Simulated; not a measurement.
# Fe2Cs2S4, a composed functional: a self-consistent calculation at fixed positions

Program: an electronic-structure code (development build), plane waves with its own PAW datasets. The cell is a known structure type with other elements put in, then strained and with its atoms displaced. It was generated, and needn't be a real material.

## Input

Lengths are in Å, energies in eV and positions fractional. Keys for the starting density, mixing and convergence are left out.

```yaml
crystal:
  lattice:
    - [3.677127, 6.01419, 0.063801]
    - [3.681588, -6.016938, 0.006413]
    - [2.026537, -0.025452, -5.171164]
  atoms:
    - { symbol: Fe, position: [0.001112, 0.988155, 0.738037] }
    - { symbol: Fe, position: [4.2e-05, 0.000175, 0.277262] }
    - { symbol: Cs, position: [0.368194, 0.658492, 0.751135] }
    - { symbol: Cs, position: [0.661691, 0.375709, 0.236302] }
    - { symbol: S, position: [0.300201, 0.087935, 0.912113] }
    - { symbol: S, position: [0.886187, 0.669868, 0.590457] }
    - { symbol: S, position: [0.679898, 0.879943, 0.1038] }
    - { symbol: S, position: [0.114142, 0.326383, 0.402982] }
kpoints:
  mp_grid: { grid: [3, 3, 4], shift: [0.5, 0.0, 0.0] }
magnetization:
  spin_polarized: false
scf:
  occupations: { method: gaussian, width: 0.059 }
  lower_state_search: "off"
hamiltonian:
  pseudopotentials: { kind: paw }
  xc: { exchange: r2scan, correlation: pbesol }
basis:
  ecutwfc: 500
```

## Result

- Free energy: -24009.2298 eV per cell, -3001.1537 eV per atom (its zero depends on the PAW datasets)
- Energy extrapolated to zero smearing: -24009.2186 eV per cell
- Valence electrons: 74
- k-points at the start of the run: 19
- Spin: not polarised

Electrons near each atom are the smooth valence density's integral over a sphere (radii in Å: Fe 1.40, Cs 1.40, S 1.32). The spheres may overlap, only waves up to 11 Å⁻¹ are summed, and the values aren't ionic charges.

| Atom | Electrons |
|---|---|
| Fe 1 | 15.46 |
| Fe 2 | 15.50 |
| Cs 3 | 6.71 |
| Cs 4 | 6.71 |
| S 5 | 5.23 |
| S 6 | 5.28 |
| S 7 | 5.21 |
| S 8 | 5.23 |

Long-wave Fourier components of the smooth valence density, as its integral over the cell times exp(-iG·r), in electrons:

| h k l | d, Å | Re | Im |
|---|---|---|---|
| 1 -1 0 | 6.015 | 30.7 | -1.32 |
| 1 0 0 | 5.978 | 24.8 | 0.42 |
| 0 1 0 | 5.963 | 23.8 | 2.70 |
| 0 0 1 | 5.190 | -2.94 | -0.37 |
| 0 1 1 | 4.715 | -5.30 | 1.05 |
| 1 0 1 | 4.690 | -1.59 | -0.40 |
| 1 -1 -1 | 3.948 | -3.35 | -0.09 |
| 1 -1 1 | 3.911 | -2.63 | -0.76 |
| 1 1 1 | 3.496 | -2.69 | -0.14 |
| 2 -1 0 | 3.468 | 30.1 | -1.89 |
| 1 -2 0 | 3.460 | 29.8 | -1.61 |
| 1 1 0 | 3.438 | 20.4 | -1.67 |
| 1 0 -1 | 3.435 | -16.4 | 0.14 |
| 0 1 -1 | 3.420 | 11.2 | -0.74 |

This state isn't known to be the ground state.
